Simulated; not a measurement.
# Ta4Se8Ga, BLYP: a self-consistent calculation at fixed positions

Program: an electronic-structure code (development build), plane waves with its own PAW datasets. The cell matches entry 4124107 of the Crystallography Open Database, at 0.969 times its volume per atom.

## Input

Lengths are in Å, energies in eV and positions fractional. Keys for the starting density, mixing and convergence are left out.

```yaml
crystal:
  lattice:
    - [0.0, 5.04630271, 5.04630271]
    - [5.04630271, 0.0, 5.04630271]
    - [5.04630271, 5.04630271, 0.0]
  atoms:
    - { symbol: Ta, position: [0.603, 0.603, 0.603] }
    - { symbol: Ta, position: [0.191, 0.603, 0.603] }
    - { symbol: Ta, position: [0.603, 0.603, 0.191] }
    - { symbol: Ta, position: [0.603, 0.191, 0.603] }
    - { symbol: Se, position: [0.8655, 0.8655, 0.8655] }
    - { symbol: Se, position: [0.4035, 0.8655, 0.8655] }
    - { symbol: Se, position: [0.8655, 0.8655, 0.4035] }
    - { symbol: Se, position: [0.8655, 0.4035, 0.8655] }
    - { symbol: Se, position: [0.3621, 0.3621, 0.3621] }
    - { symbol: Se, position: [0.9137, 0.3621, 0.3621] }
    - { symbol: Se, position: [0.3621, 0.3621, 0.9137] }
    - { symbol: Se, position: [0.3621, 0.9137, 0.3621] }
    - { symbol: Ga, position: [0.0, 0.0, 0.0] }
kpoints:
  mp_grid: { grid: [3, 3, 3], shift: [0.0, 0.0, 0.0] }
magnetization:
  spin_polarized: false
scf:
  occupations: { method: gaussian, width: 0.17 }
  lower_state_search: "off"
hamiltonian:
  pseudopotentials: { kind: paw }
  xc: blyp
basis:
  ecutwfc: 420
```

## Result

- Free energy: -87465.9983 eV per cell, -6728.1537 eV per atom (its zero depends on the PAW datasets)
- Energy extrapolated to zero smearing: -87465.9609 eV per cell
- Valence electrons: 193
- k-points at the start of the run: 4
- Spin: not polarised

Electrons near each atom are the smooth valence density's integral over a sphere (radii in Å: Ta 1.40, Se 1.40, Ga 1.40). The spheres may overlap, only waves up to 11 Å⁻¹ are summed, and the values aren't ionic charges.

| Atom | Electrons |
|---|---|
| Ta 1 | 11.54 |
| Ta 2 | 11.54 |
| Ta 3 | 11.54 |
| Ta 4 | 11.54 |
| Se 5 | 15.33 |
| Se 6 | 15.33 |
| Se 7 | 15.33 |
| Se 8 | 15.33 |
| Se 9 | 15.42 |
| Se 10 | 15.42 |
| Se 11 | 15.42 |
| Se 12 | 15.42 |
| Ga 13 | 12.39 |

Long-wave Fourier components of the smooth valence density, as its integral over the cell times exp(-iG·r), in electrons:

| h k l | d, Å | Re | Im |
|---|---|---|---|
| 0 0 1 | 5.827 | -8.93 | 7.86 |
| 0 1 0 | 5.827 | -8.93 | 7.86 |
| 1 0 0 | 5.827 | -8.93 | 7.86 |
| 1 1 1 | 5.827 | -8.93 | -7.86 |
| 0 1 1 | 5.046 | 6.69 | 0.00 |
| 1 0 1 | 5.046 | 6.69 | 0.00 |
| 1 1 0 | 5.046 | 6.69 | 0.00 |
| 0 1 -1 | 3.568 | 14.0 | 0.00 |
| 1 0 -1 | 3.568 | 14.0 | 0.00 |
| 1 1 2 | 3.568 | 14.0 | 0.00 |
| 1 -1 0 | 3.568 | 14.0 | 0.00 |
| 1 2 1 | 3.568 | 14.0 | 0.00 |
| 2 1 1 | 3.568 | 14.0 | 0.00 |
| 0 1 2 | 3.043 | 15.1 | 9.93 |

This state isn't known to be the ground state.
